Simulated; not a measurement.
# PtSb2F12, a composed functional: a self-consistent calculation at fixed positions

Program: an electronic-structure code (development build), plane waves with its own PAW datasets. The cell is a known structure type with other elements put in, then strained and with its atoms displaced. It was generated, and needn't be a real material.

## Input

Lengths are in Å, energies in eV and positions fractional. Keys for the starting density, mixing and convergence are left out.

```yaml
crystal:
  lattice:
    - [5.234497, 0.064044, 0.049731]
    - [2.350828, 5.217266, 0.031782]
    - [0.259336, 2.427149, 8.566346]
  atoms:
    - { symbol: Pt, position: [0.514055, 0.508526, 0.495716] }
    - { symbol: Sb, position: [0.738619, 0.012205, 0.232387] }
    - { symbol: Sb, position: [0.258461, 0.98069, 0.767467] }
    - { symbol: F, position: [0.352224, 0.218985, 0.224486] }
    - { symbol: F, position: [0.645264, 0.782195, 0.76785] }
    - { symbol: F, position: [0.787295, 0.218104, 0.372333] }
    - { symbol: F, position: [0.230264, 0.775801, 0.630442] }
    - { symbol: F, position: [0.695384, 0.760774, 0.130707] }
    - { symbol: F, position: [0.323922, 0.222764, 0.865274] }
    - { symbol: F, position: [0.784832, 0.245857, 0.057296] }
    - { symbol: F, position: [0.214348, 0.74889, 0.943404] }
    - { symbol: F, position: [0.691819, 0.76284, 0.437943] }
    - { symbol: F, position: [0.310801, 0.229683, 0.568078] }
    - { symbol: F, position: [0.123471, 0.793211, 0.293051] }
    - { symbol: F, position: [0.882157, 0.209765, 0.708431] }
kpoints:
  mp_grid: { grid: [4, 4, 2], shift: [0.5, 0.5, 0.0] }
magnetization:
  spin_polarized: false
scf:
  occupations: { method: fermi_dirac }
  lower_state_search: "off"
hamiltonian:
  pseudopotentials: { kind: paw }
  xc: { exchange: pbe, correlation: lda }
basis:
  ecutwfc: 420
```

## Result

- Free energy: -35506.6111 eV per cell, -2367.1074 eV per atom (its zero depends on the PAW datasets)
- Energy extrapolated to zero smearing: -35506.5528 eV per cell
- Valence electrons: 132
- k-points at the start of the run: 16
- Spin: not polarised

Electrons near each atom are the smooth valence density's integral over a sphere (radii in Å: Pt 1.40, Sb 1.40, F 0.96). The spheres may overlap, only waves up to 11 Å⁻¹ are summed, and the values aren't ionic charges.

| Atom | Electrons |
|---|---|
| Pt 1 | 16.54 |
| Sb 2 | 13.99 |
| Sb 3 | 14.17 |
| F 4 | 6.74 |
| F 5 | 6.75 |
| F 6 | 6.71 |
| F 7 | 6.74 |
| F 8 | 6.67 |
| F 9 | 6.69 |
| F 10 | 6.74 |
| F 11 | 6.74 |
| F 12 | 6.74 |
| F 13 | 6.71 |
| F 14 | 6.75 |
| F 15 | 6.77 |

Long-wave Fourier components of the smooth valence density, as its integral over the cell times exp(-iG·r), in electrons:

| h k l | d, Å | Re | Im |
|---|---|---|---|
| 0 0 1 | 8.559 | -15.1 | 0.06 |
| 0 1 0 | 4.990 | 19.5 | 1.36 |
| 0 1 1 | 4.939 | 12.8 | -0.23 |
| 1 0 0 | 4.731 | -18.6 | 1.20 |
| 1 1 0 | 4.531 | 14.5 | -2.58 |
| 1 1 1 | 4.323 | 16.2 | 2.68 |
| 1 0 -1 | 4.290 | -17.5 | -0.59 |
| 0 0 2 | 4.279 | -14.1 | -0.16 |
| 1 0 1 | 4.006 | 39.8 | -1.65 |
| 0 1 -1 | 3.873 | 14.5 | -1.49 |
| 0 1 2 | 3.804 | -39.0 | 0.36 |
| 1 1 -1 | 3.748 | -37.4 | 2.89 |
| 1 1 2 | 3.418 | 13.9 | 0.33 |
| 1 0 -2 | 3.309 | -15.9 | 1.88 |

This state isn't known to be the ground state.
